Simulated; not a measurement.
# Cl4Mg2, BLYP: a self-consistent calculation at fixed positions

Program: an electronic-structure code (development build), plane waves with its own PAW datasets. The cell is a known structure type with other elements put in, at an estimated volume. It was generated, and needn't be a real material.

## Input

Lengths are in Å, energies in eV and positions fractional. Keys for the starting density, mixing and convergence are left out.

```yaml
crystal:
  lattice:
    - [5.586083, 0.0, 0.0]
    - [0.0, 5.586083, 0.0]
    - [0.0, 0.0, 3.691406]
  atoms:
    - { symbol: Cl, position: [0.3018, 0.3018, 0.0] }
    - { symbol: Cl, position: [0.1982, 0.8018, 0.5] }
    - { symbol: Cl, position: [0.6982, 0.6982, 0.0] }
    - { symbol: Cl, position: [0.8018, 0.1982, 0.5] }
    - { symbol: Mg, position: [0.0, 0.0, 0.0] }
    - { symbol: Mg, position: [0.5, 0.5, 0.5] }
kpoints:
  mp_grid: { grid: [3, 3, 5], shift: [0.5, 0.5, 0.0] }
magnetization:
  spin_polarized: false
scf:
  occupations: { method: fermi_dirac }
  lower_state_search: "off"
hamiltonian:
  pseudopotentials: { kind: paw }
  xc: blyp
basis:
  ecutwfc: 420
```

## Result

- Free energy: -8202.7089 eV per cell, -1367.1182 eV per atom (its zero depends on the PAW datasets)
- Energy extrapolated to zero smearing: -8202.7089 eV per cell
- Valence electrons: 48
- k-points at the start of the run: 9
- Spin: not polarised

Electrons near each atom are the smooth valence density's integral over a sphere (radii in Å: Cl 1.28, Mg 1.40). The spheres may overlap, only waves up to 11 Å⁻¹ are summed, and the values aren't ionic charges.

| Atom | Electrons |
|---|---|
| Cl 1 | 6.36 |
| Cl 2 | 6.36 |
| Cl 3 | 6.36 |
| Cl 4 | 6.36 |
| Mg 5 | 9.28 |
| Mg 6 | 9.28 |

Long-wave Fourier components of the smooth valence density, as its integral over the cell times exp(-iG·r), in electrons:

| h k l | d, Å | Re | Im |
|---|---|---|---|
| 1 1 0 | 3.950 | 17.5 | 0.00 |
| 1 -1 0 | 3.950 | 17.5 | 0.00 |
| 0 1 1 | 3.080 | 9.54 | 0.00 |
| 0 1 -1 | 3.080 | 9.54 | 0.00 |
| 1 0 1 | 3.080 | 9.54 | 0.00 |
| 1 0 -1 | 3.080 | 9.54 | 0.00 |
| 0 2 0 | 2.793 | 3.63 | 0.00 |
| 2 0 0 | 2.793 | 3.63 | 0.00 |
| 1 1 1 | 2.697 | -10.9 | 0.00 |
| 1 1 -1 | 2.697 | -10.9 | 0.00 |
| 1 -1 1 | 2.697 | 10.9 | 0.00 |
| 1 -1 -1 | 2.697 | 10.9 | 0.00 |
| 1 2 0 | 2.498 | 6.01 | 0.00 |
| 1 -2 0 | 2.498 | -6.01 | 0.00 |

This state isn't known to be the ground state.
